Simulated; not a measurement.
# Se4Zn4, LDA: a self-consistent calculation at fixed positions

Program: an electronic-structure code (development build), plane waves with its own PAW datasets. The cell is a crystal's, with a point defect. It was generated, and needn't be a real material.

## Input

Lengths are in Å, energies in eV and positions fractional. Keys for the starting density, mixing and convergence are left out.

```yaml
crystal:
  lattice:
    - [-2.871802, 2.934174, 5.713315]
    - [2.911474, -2.840817, 5.686473]
    - [2.867882, 2.863739, 0.033257]
  atoms:
    - { symbol: Se, position: [0.007654, 0.003007, 0.012321] }
    - { symbol: Se, position: [0.994869, 0.498568, 0.518981] }
    - { symbol: Se, position: [0.504224, 0.005737, 0.483006] }
    - { symbol: Zn, position: [0.503724, 0.503418, 0.996386] }
    - { symbol: Se, position: [0.113147, 0.134512, 0.506106] }
    - { symbol: Zn, position: [0.136325, 0.620903, 0.001328] }
    - { symbol: Zn, position: [0.631004, 0.130228, 0.00737] }
    - { symbol: Zn, position: [0.611245, 0.625465, 0.50399] }
kpoints:
  mp_grid: { grid: [3, 3, 5], shift: [0.5, 0.5, 0.0] }
magnetization:
  spin_polarized: false
scf:
  occupations: { method: cold, width: 0.1872 }
  lower_state_search: "off"
hamiltonian:
  pseudopotentials: { kind: paw }
  xc: lda
total_charge: -1
basis:
  ecutwfc: 420
```

## Result

- Free energy: -34508.6290 eV per cell, -4313.5786 eV per atom (its zero depends on the PAW datasets)
- Energy extrapolated to zero smearing: -34508.6303 eV per cell
- Valence electrons: 113
- k-points at the start of the run: 23
- Spin: not polarised

Electrons near each atom are the smooth valence density's integral over a sphere (radii in Å: Se 1.40, Zn 1.40). The spheres may overlap, only waves up to 11 Å⁻¹ are summed, and the values aren't ionic charges.

| Atom | Electrons |
|---|---|
| Se 1 | 15.12 |
| Se 2 | 15.10 |
| Se 3 | 15.08 |
| Zn 4 | 11.34 |
| Se 5 | 15.13 |
| Zn 6 | 11.30 |
| Zn 7 | 11.33 |
| Zn 8 | 11.33 |

Long-wave Fourier components of the smooth valence density, as its integral over the cell times exp(-iG·r), in electrons:

| h k l | d, Å | Re | Im |
|---|---|---|---|
| 1 0 0 | 6.663 | 5.82 | -2.24 |
| 0 1 0 | 6.621 | 4.98 | -4.23 |
| 1 1 0 | 5.699 | -1.08 | -4.53 |
| 1 -1 0 | 4.086 | -0.18 | 2.76 |
| 0 0 1 | 4.053 | -6.03 | -0.40 |
| 1 0 1 | 3.475 | 0.87 | 2.51 |
| 0 1 1 | 3.473 | 0.72 | -1.39 |
| 2 1 0 | 3.454 | 0.41 | -4.37 |
| 1 0 -1 | 3.450 | 0.19 | -1.40 |
| 0 1 -1 | 3.440 | 0.98 | 6.38 |
| 1 2 0 | 3.437 | 0.37 | -0.29 |
| 2 0 0 | 3.331 | 44.8 | -39.1 |
| 1 1 1 | 3.329 | 44.7 | 35.8 |
| 0 2 0 | 3.311 | 41.9 | -39.4 |

This state isn't known to be the ground state.
